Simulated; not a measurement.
# Co3B2Ce, LDA with spin-orbit coupling: a self-consistent calculation at fixed positions

Program: an electronic-structure code (development build), plane waves with its own PAW datasets. The cell is strained, with displaced atoms. It was generated, and needn't be a real material.

## Input

Lengths are in Å, energies in eV and positions fractional. Keys for the starting density, mixing and convergence are left out.

```yaml
crystal:
  lattice:
    - [4.97497681, -0.06124372, 0.01023294]
    - [-2.54052697, 4.46372501, 0.04229018]
    - [0.0061426, 0.03285947, 3.03501321]
  atoms:
    - { symbol: Co, position: [0.50161402, 0.00460271, 0.49297411] }
    - { symbol: Co, position: [0.49916372, 0.48960117, 0.51451481] }
    - { symbol: Co, position: [0.99580937, 0.49912681, 0.50150325] }
    - { symbol: B, position: [0.33045071, 0.66414568, 0.99373579] }
    - { symbol: B, position: [0.66362768, 0.33070839, 0.00318472] }
    - { symbol: Ce, position: [0.99295897, 0.98912444, 0.00203218] }
kpoints:
  mp_grid: { grid: [4, 4, 6], shift: [0.0, 0.0, 0.5] }
magnetization:
  noncollinear: true
  spin_orbit: true
scf:
  occupations: { method: fermi_dirac }
hamiltonian:
  pseudopotentials: { kind: paw_fr }
  xc: lda
basis:
  ecutwfc: 420
```

## Result

- Free energy: -21895.0805 eV per cell, -3649.1801 eV per atom (its zero depends on the PAW datasets)
- Energy extrapolated to zero smearing: -21895.0032 eV per cell
- Valence electrons: 69
- k-points at the start of the run: 48
- Spin: spinor wavefunctions, with every site's spin moment under 0.01 μB

Electrons near each atom are the smooth valence density's integral over a sphere (radii in Å: Co 1.39, B 1.15, Ce 1.40). The spheres may overlap, only waves up to 11 Å⁻¹ are summed, and the values aren't ionic charges.

| Atom | Electrons |
|---|---|
| Co 1 | 17.35 |
| Co 2 | 17.37 |
| Co 3 | 17.41 |
| B 4 | 2.91 |
| B 5 | 3.01 |
| Ce 6 | 9.50 |

Long-wave Fourier components of the smooth valence density, as its integral over the cell times exp(-iG·r), in electrons:

| h k l | d, Å | Re | Im |
|---|---|---|---|
| 0 1 0 | 4.431 | -9.26 | -0.99 |
| 1 -1 0 | 4.383 | -9.30 | -1.66 |
| 1 0 0 | 4.293 | -9.30 | 0.75 |
| 0 0 1 | 3.034 | -30.5 | 0.69 |
| 1 -2 0 | 2.568 | -6.21 | 0.74 |
| 0 1 1 | 2.529 | 13.6 | -0.39 |
| 1 1 0 | 2.513 | -6.43 | 1.31 |
| 1 -1 -1 | 2.503 | 13.6 | -0.34 |
| 1 0 1 | 2.495 | 13.5 | -0.71 |
| 1 -1 1 | 2.487 | 13.5 | 2.43 |
| 2 -1 0 | 2.487 | -6.40 | 0.29 |
| 0 1 -1 | 2.479 | 13.3 | 3.01 |
| 1 0 -1 | 2.461 | 13.2 | 0.24 |
| 0 2 0 | 2.216 | 32.5 | 1.14 |

This state isn't known to be the ground state. An open f shell has many self-consistent states, and a run often ends in a higher one.
